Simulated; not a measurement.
# Tl3Tm, ωPBEh: a self-consistent calculation at fixed positions

Program: an electronic-structure code (development build), plane waves with its own PAW datasets. The cell is a known structure type with other elements put in, at an estimated volume. It was generated, and needn't be a real material.

## Input

Lengths are in Å, energies in eV and positions fractional. Keys for the starting density, mixing and convergence are left out.

```yaml
crystal:
  lattice:
    - [4.582656, 0.0, 0.0]
    - [0.0, 4.582656, 0.0]
    - [0.0, 0.0, 4.582656]
  atoms:
    - { symbol: Tl, position: [0.0, 0.5, 0.5] }
    - { symbol: Tl, position: [0.5, 0.0, 0.5] }
    - { symbol: Tl, position: [0.5, 0.5, 0.0] }
    - { symbol: Tm, position: [0.0, 0.0, 0.0] }
kpoints:
  mp_grid: { grid: [2, 2, 2], shift: [0, 0, 0] }
magnetization:
  spin_polarized: false
scf:
  occupations: { method: fermi_dirac }
hamiltonian:
  pseudopotentials: { kind: paw }
  xc: wpbeh
basis:
  ecutwfc: 420
```

## Result

The hybrid ran on the mesh above. Its free energy and density were then corrected to a 4×4×4 mesh, by adding the change that a PBE run showed between the two meshes.

- Free energy: -47207.9407 eV per cell, -11801.9852 eV per atom (its zero depends on the PAW datasets)
- Valence electrons: 62
- Spin: not polarised

Electrons near each atom are the smooth valence density's integral over a sphere (radii in Å: Tl 1.40, Tm 1.40). The spheres may overlap, only waves up to 11 Å⁻¹ are summed, and the values aren't ionic charges.

| Atom | Electrons |
|---|---|
| Tl 1 | 11.41 |
| Tl 2 | 11.41 |
| Tl 3 | 11.40 |
| Tm 4 | 20.79 |

Long-wave Fourier components of the smooth valence density, as its integral over the cell times exp(-iG·r), in electrons:

| h k l | d, Å | Re | Im |
|---|---|---|---|
| 0 0 1 | 4.583 | 9.32 | 0.00 |
| 0 1 0 | 4.583 | 9.33 | 0.00 |
| 1 0 0 | 4.583 | 9.33 | 0.00 |
| 0 1 1 | 3.240 | 8.81 | 0.00 |
| 0 1 -1 | 3.240 | 8.81 | 0.00 |
| 1 0 1 | 3.240 | 8.81 | 0.00 |
| 1 0 -1 | 3.240 | 8.81 | 0.00 |
| 1 1 0 | 3.240 | 8.81 | 0.00 |
| 1 -1 0 | 3.240 | 8.81 | 0.00 |
| 1 1 1 | 2.646 | 32.3 | 0.00 |
| 1 1 -1 | 2.646 | 32.3 | 0.00 |
| 1 -1 1 | 2.646 | 32.3 | 0.00 |
| 1 -1 -1 | 2.646 | 32.3 | 0.00 |
| 0 0 2 | 2.291 | 27.5 | 0.00 |

A later search on this cell and these settings reached a state 96 meV per atom lower, so the state above isn't the ground state.
